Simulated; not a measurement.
# Rh2LuSi2, a composed functional: a self-consistent calculation at fixed positions

Program: an electronic-structure code (development build), plane waves with its own PAW datasets. The cell matches entry 1537999 of the Crystallography Open Database, at 1.034 times its volume per atom.

## Input

Lengths are in Å, energies in eV and positions fractional. Keys for the starting density, mixing and convergence are left out.

```yaml
crystal:
  lattice:
    - [-2.02259918, 2.02259918, 4.99076348]
    - [2.02259918, -2.02259918, 4.99076348]
    - [2.02259918, 2.02259918, -4.99076348]
  atoms:
    - { symbol: Rh, position: [0.75, 0.25, 0.5] }
    - { symbol: Rh, position: [0.25, 0.75, 0.5] }
    - { symbol: Lu, position: [0.0, 0.0, 0.0] }
    - { symbol: Si, position: [0.362, 0.362, 0.0] }
    - { symbol: Si, position: [0.638, 0.638, 0.0] }
kpoints:
  mp_grid: { grid: [5, 5, 6], shift: [0.5, 0.5, 0.5] }
magnetization:
  spin_polarized: false
scf:
  occupations: { method: cold, width: 0.0217 }
  lower_state_search: "off"
hamiltonian:
  pseudopotentials: { kind: paw }
  xc: { exchange: r2scan, correlation: pbesol }
basis:
  ecutwfc: 500
```

## Result

- Free energy: -28889.2655 eV per cell, -5777.8531 eV per atom (its zero depends on the PAW datasets)
- Energy extrapolated to zero smearing: -28889.2653 eV per cell
- Valence electrons: 67
- k-points at the start of the run: 45
- Spin: not polarised

Electrons near each atom are the smooth valence density's integral over a sphere (radii in Å: Rh 1.40, Lu 1.40, Si 1.40). The spheres may overlap, only waves up to 11 Å⁻¹ are summed, and the values aren't ionic charges.

| Atom | Electrons |
|---|---|
| Rh 1 | 16.79 |
| Rh 2 | 16.79 |
| Lu 3 | 22.74 |
| Si 4 | 4.07 |
| Si 5 | 4.07 |

Long-wave Fourier components of the smooth valence density, as its integral over the cell times exp(-iG·r), in electrons:

| h k l | d, Å | Re | Im |
|---|---|---|---|
| 1 1 -1 | 4.991 | -8.06 | 0.00 |
| 0 1 0 | 3.749 | 16.9 | 0.00 |
| 0 1 -1 | 3.749 | 16.9 | 0.00 |
| 1 0 0 | 3.749 | 16.9 | 0.00 |
| 1 0 -1 | 3.749 | 16.9 | 0.00 |
| 0 0 1 | 2.860 | -2.17 | 0.00 |
| 1 -1 0 | 2.860 | -2.19 | 0.00 |
| 1 2 -1 | 2.570 | 16.6 | 0.00 |
| 1 2 -2 | 2.570 | 16.6 | 0.00 |
| 2 1 -2 | 2.570 | 16.6 | 0.00 |
| 2 1 -1 | 2.570 | 16.6 | 0.00 |
| 2 2 -2 | 2.495 | 31.9 | 0.00 |
| 0 2 -1 | 2.482 | 32.8 | 0.00 |
| 1 1 0 | 2.482 | 32.8 | 0.00 |

This state isn't known to be the ground state.
